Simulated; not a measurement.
# K3I3Br, a composed functional: a self-consistent calculation at fixed positions

Program: an electronic-structure code (development build), plane waves with its own PAW datasets. The cell is a crystal's, with a point defect. It was generated, and needn't be a real material.

## Input

Lengths are in Å, energies in eV and positions fractional. Keys for the starting density, mixing and convergence are left out.

```yaml
crystal:
  lattice:
    - [7.230081, -0.039275, -0.063124]
    - [-0.039275, 6.829129, -0.011014]
    - [-0.063124, -0.011014, 7.126289]
  atoms:
    - { symbol: K, position: [0.000671, 0.998995, 0.005128] }
    - { symbol: K, position: [0.496875, 0.501442, 0.993005] }
    - { symbol: K, position: [0.501813, 0.987185, 0.499559] }
    - { symbol: I, position: [0.996521, 0.510989, 0.990492] }
    - { symbol: I, position: [0.004016, 0.002492, 0.505577] }
    - { symbol: I, position: [0.505674, 0.002629, 0.99568] }
    - { symbol: Br, position: [0.513269, 0.50398, 0.484022] }
kpoints:
  mp_grid: { grid: [3, 3, 3], shift: [0.0, 0.5, 0.5] }
magnetization:
  spin_polarized: false
scf:
  occupations: { method: fermi_dirac }
  lower_state_search: "off"
hamiltonian:
  pseudopotentials: { kind: paw }
  xc: { exchange: pbe, correlation: lda }
total_charge: 1
basis:
  ecutwfc: 420
```

## Result

- Free energy: -30229.2841 eV per cell, -4318.4692 eV per atom (its zero depends on the PAW datasets)
- Energy extrapolated to zero smearing: -30229.0456 eV per cell
- Valence electrons: 84
- k-points at the start of the run: 14
- Spin: not polarised

Electrons near each atom are the smooth valence density's integral over a sphere (radii in Å: K 1.40, I 1.40, Br 1.40). The spheres may overlap, only waves up to 11 Å⁻¹ are summed, and the values aren't ionic charges.

| Atom | Electrons |
|---|---|
| K 1 | 7.81 |
| K 2 | 7.80 |
| K 3 | 7.79 |
| I 4 | 14.99 |
| I 5 | 14.97 |
| I 6 | 15.08 |
| Br 7 | 5.91 |

Long-wave Fourier components of the smooth valence density, as its integral over the cell times exp(-iG·r), in electrons:

| h k l | d, Å | Re | Im |
|---|---|---|---|
| 1 0 0 | 7.229 | 1.46 | 0.92 |
| 0 0 1 | 7.125 | 17.0 | 1.32 |
| 0 1 0 | 6.829 | 16.8 | 1.45 |
| 1 0 -1 | 5.120 | -1.84 | -0.48 |
| 1 0 1 | 5.030 | -1.79 | 1.42 |
| 1 -1 0 | 4.992 | -1.74 | -0.66 |
| 0 1 -1 | 4.938 | -15.3 | 0.34 |
| 1 1 0 | 4.936 | -1.81 | -0.14 |
| 0 1 1 | 4.922 | -15.3 | 0.38 |
| 1 -1 -1 | 4.107 | -23.3 | 0.01 |
| 1 1 -1 | 4.085 | -23.0 | 3.75 |
| 1 -1 1 | 4.070 | -23.1 | -1.98 |
| 1 1 1 | 4.031 | -23.0 | 1.74 |
| 2 0 0 | 3.614 | 56.2 | -1.50 |

This state isn't known to be the ground state.
